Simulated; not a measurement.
# Fe3O8ClMn4, r2SCAN: a self-consistent calculation at fixed positions

Program: an electronic-structure code (development build), plane waves with its own PAW datasets. The cell is a known structure type with other elements put in, then strained and with its atoms displaced. It was generated, and needn't be a real material.

## Input

Lengths are in Å, energies in eV and positions fractional. Keys for the starting density, mixing and convergence are left out.

```yaml
crystal:
  lattice:
    - [3.466387, -0.034198, -0.014211]
    - [-0.034198, 3.473737, 0.005512]
    - [-0.055565, 0.021554, 13.367662]
  atoms:
    - { symbol: Fe, position: [0.990961, 0.013327, 0.499953] }
    - { symbol: O, position: [0.997825, 0.499187, 0.500779] }
    - { symbol: O, position: [0.513053, 0.005733, 0.499752] }
    - { symbol: Cl, position: [0.003832, 0.00159, 0.000957] }
    - { symbol: Mn, position: [0.495914, 0.496905, 0.121766] }
    - { symbol: Mn, position: [0.497341, 0.503123, 0.879735] }
    - { symbol: Mn, position: [0.503403, 0.505116, 0.379434] }
    - { symbol: Mn, position: [0.503272, 0.499605, 0.620598] }
    - { symbol: Fe, position: [0.011596, 0.005068, 0.244059] }
    - { symbol: Fe, position: [0.003399, 0.997167, 0.756009] }
    - { symbol: O, position: [0.004946, 0.997028, 0.369203] }
    - { symbol: O, position: [0.999622, 0.006427, 0.632182] }
    - { symbol: O, position: [0.998846, 0.499934, 0.210566] }
    - { symbol: O, position: [0.500157, 0.004163, 0.214995] }
    - { symbol: O, position: [0.992694, 0.494579, 0.787325] }
    - { symbol: O, position: [0.495392, 0.005366, 0.787423] }
kpoints:
  mp_grid: { grid: [5, 5, 2], shift: [0.0, 0.5, 0.0] }
magnetization:
  spin_polarized: false
scf:
  occupations: { method: gaussian, width: 0.0295 }
  lower_state_search: "off"
hamiltonian:
  pseudopotentials: { kind: paw }
  xc: r2scan
total_charge: 1
basis:
  ecutwfc: 500
```

## Result

- Free energy: -34699.1547 eV per cell, -2168.6972 eV per atom (its zero depends on the PAW datasets)
- Energy extrapolated to zero smearing: -34699.1517 eV per cell
- Valence electrons: 162
- k-points at the start of the run: 26
- Spin: not polarised

Electrons near each atom are the smooth valence density's integral over a sphere (radii in Å: Fe 1.40, O 0.95, Cl 1.28, Mn 1.40). The spheres may overlap, only waves up to 11 Å⁻¹ are summed, and the values aren't ionic charges.

| Atom | Electrons |
|---|---|
| Fe 1 | 19.43 |
| O 2 | 5.86 |
| O 3 | 5.87 |
| Cl 4 | 6.17 |
| Mn 5 | 14.23 |
| Mn 6 | 14.19 |
| Mn 7 | 13.86 |
| Mn 8 | 13.88 |
| Fe 9 | 18.38 |
| Fe 10 | 18.44 |
| O 11 | 5.85 |
| O 12 | 5.85 |
| O 13 | 5.81 |
| O 14 | 5.82 |
| O 15 | 5.81 |
| O 16 | 5.81 |

Long-wave Fourier components of the smooth valence density, as its integral over the cell times exp(-iG·r), in electrons:

| h k l | d, Å | Re | Im |
|---|---|---|---|
| 0 0 1 | 13.367 | -22.2 | -0.09 |
| 0 0 2 | 6.684 | -15.5 | -0.07 |
| 0 0 3 | 4.456 | -27.4 | 0.09 |
| 0 1 0 | 3.473 | 5.55 | -1.64 |
| 1 0 0 | 3.466 | 5.55 | -0.11 |
| 0 1 1 | 3.364 | -13.8 | 0.88 |
| 1 0 -1 | 3.362 | -12.5 | -1.99 |
| 0 1 -1 | 3.359 | -13.3 | 0.87 |
| 1 0 1 | 3.348 | -14.1 | -1.68 |
| 0 0 4 | 3.342 | 7.49 | 0.35 |
| 1 0 -2 | 3.087 | -10.7 | 2.30 |
| 0 1 2 | 3.086 | -12.0 | -0.33 |
| 0 1 -2 | 3.078 | -9.94 | -0.90 |
| 1 0 2 | 3.067 | -10.7 | 1.71 |

This state isn't known to be the ground state.
